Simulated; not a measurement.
# K2NiO2, ωPBEh: a self-consistent calculation at fixed positions

Program: an electronic-structure code (development build), plane waves with its own PAW datasets. The cell is strained, with displaced atoms. It was generated, and needn't be a real material.

## Input

Lengths are in Å, energies in eV and positions fractional. Keys for the starting density, mixing and convergence are left out.

```yaml
crystal:
  lattice:
    - [0.008937, 3.955409, 0.011733]
    - [3.958833, 0.008937, 0.000441]
    - [1.983169, 1.963118, -6.432194]
  atoms:
    - { symbol: K, position: [0.67078, 0.650718, 0.687016] }
    - { symbol: K, position: [0.321182, 0.329583, 0.336382] }
    - { symbol: Ni, position: [0.039362, 0.989951, 0.02044], spin: 2.0 }
    - { symbol: O, position: [0.881812, 0.85366, 0.265356] }
    - { symbol: O, position: [0.140097, 0.137606, 0.731241] }
kpoints:
  mp_grid: { grid: [5, 5, 3], shift: [0, 0, 0] }
magnetization:
  spin_polarized: true
scf:
  occupations: { method: fermi_dirac, width: 0.0909 }
hamiltonian:
  pseudopotentials: { kind: paw }
  xc: wpbeh
basis:
  ecutwfc: 420
```

## Result

- Free energy: -10053.1205 eV per cell, -2010.6241 eV per atom (its zero depends on the PAW datasets)
- Energy extrapolated to zero smearing: -10053.1205 eV per cell
- Valence electrons: 48
- k-points at the start of the run: 38
- Spin: collinear
- Total spin moment of the cell: about 2.0 μB

Electrons near each atom are the smooth valence density's integral over a sphere (radii in Å: K 1.40, Ni 1.38, O 0.95). The spheres may overlap, only waves up to 11 Å⁻¹ are summed, and the values aren't ionic charges. The spin moments are the program's own, from other spheres that don't overlap.

| Atom | Electrons | Spin moment, μB |
|---|---|---|
| K 1 | 7.87 | 0.00 |
| K 2 | 7.87 | 0.00 |
| Ni 3 | 18.54 | 1.37 |
| O 4 | 5.79 | 0.27 |
| O 5 | 5.60 | 0.21 |

Long-wave Fourier components of the smooth valence density, as its integral over the cell times exp(-iG·r), in electrons:

| h k l | d, Å | Re | Im |
|---|---|---|---|
| 0 0 1 | 6.438 | 8.39 | -1.55 |
| 1 0 0 | 3.787 | 15.9 | -4.27 |
| 0 1 0 | 3.784 | 14.8 | 0.69 |
| 0 1 1 | 3.784 | 15.8 | -0.59 |
| 1 0 1 | 3.775 | 13.3 | -5.43 |
| 0 0 2 | 3.219 | -2.32 | -2.87 |
| 1 0 -1 | 2.917 | 15.9 | -0.04 |
| 0 1 -1 | 2.910 | 15.2 | 3.73 |
| 0 1 2 | 2.910 | 15.8 | -3.73 |
| 1 0 2 | 2.900 | 13.8 | -7.22 |
| 1 1 1 | 2.804 | 30.4 | -4.12 |
| 1 -1 0 | 2.792 | 30.3 | -5.12 |
| 1 1 0 | 2.575 | 6.63 | -2.58 |
| 1 1 2 | 2.567 | 7.06 | -5.08 |

This state isn't known to be the ground state.
